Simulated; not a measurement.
# Cu5Y, LDA with spin-orbit coupling: a self-consistent calculation at fixed positions

Program: an electronic-structure code (development build), plane waves with its own PAW datasets. The cell matches entry 2106139 of the Crystallography Open Database, at 0.982 times its volume per atom.

## Input

Lengths are in Å, energies in eV and positions fractional. Keys for the starting density, mixing and convergence are left out.

```yaml
crystal:
  lattice:
    - [4.975467, 0.0, 0.0]
    - [-2.487734, 4.308884, 0.0]
    - [0.0, 0.0, 4.072825]
  atoms:
    - { symbol: Cu, position: [0.5, 0.0, 0.5], spin: 1, spin_axis: [0.0, 0.0, 1.0] }
    - { symbol: Cu, position: [0.5, 0.5, 0.5], spin: 1, spin_axis: [0.0, 0.0, 1.0] }
    - { symbol: Cu, position: [0.0, 0.5, 0.5], spin: 1, spin_axis: [0.0, 0.0, 1.0] }
    - { symbol: Cu, position: [0.3333, 0.6667, 0.0], spin: 1, spin_axis: [0.0, 0.0, 1.0] }
    - { symbol: Cu, position: [0.6666, 0.3333, 0.0], spin: 1, spin_axis: [0.0, 0.0, 1.0] }
    - { symbol: "Y", position: [0.0, 0.0, 0.0] }
kpoints:
  mp_grid: { grid: [4, 4, 5], shift: [0.0, 0.0, 0.5] }
magnetization:
  noncollinear: true
  spin_orbit: true
scf:
  occupations: { method: fermi_dirac, width: 0.0241 }
hamiltonian:
  pseudopotentials: { kind: paw_fr }
  xc: lda
basis:
  ecutwfc: 420
```

## Result

- Free energy: -36527.5064 eV per cell, -6087.9177 eV per atom (its zero depends on the PAW datasets)
- Energy extrapolated to zero smearing: -36527.4969 eV per cell
- Valence electrons: 106
- k-points at the start of the run: 30
- Spin: spinor wavefunctions, with every site's spin moment under 0.01 μB

Electrons near each atom are the smooth valence density's integral over a sphere (radii in Å: Cu 1.40, Y 1.40). The spheres may overlap, only waves up to 11 Å⁻¹ are summed, and the values aren't ionic charges.

| Atom | Electrons |
|---|---|
| Cu 1 | 18.91 |
| Cu 2 | 18.91 |
| Cu 3 | 18.91 |
| Cu 4 | 18.80 |
| Cu 5 | 18.80 |
| Y 6 | 8.84 |

Long-wave Fourier components of the smooth valence density, as its integral over the cell times exp(-iG·r), in electrons:

| h k l | d, Å | Re | Im |
|---|---|---|---|
| 0 1 0 | 4.309 | -25.8 | 0.00 |
| 1 0 0 | 4.309 | -25.8 | -0.01 |
| 1 -1 0 | 4.309 | -25.8 | -0.01 |
| 0 0 1 | 4.073 | -9.23 | 0.00 |
| 0 1 1 | 2.960 | 5.16 | 0.00 |
| 0 1 -1 | 2.960 | 5.16 | 0.00 |
| 1 0 1 | 2.960 | 5.15 | 0.00 |
| 1 0 -1 | 2.960 | 5.15 | 0.00 |
| 1 -1 1 | 2.960 | 5.15 | 0.00 |
| 1 -1 -1 | 2.960 | 5.15 | 0.00 |
| 1 1 0 | 2.488 | 17.2 | 0.01 |
| 1 -2 0 | 2.488 | 17.2 | 0.01 |
| 2 -1 0 | 2.488 | 17.2 | 0.02 |
| 0 2 0 | 2.154 | 27.2 | 0.00 |

This state isn't known to be the ground state.
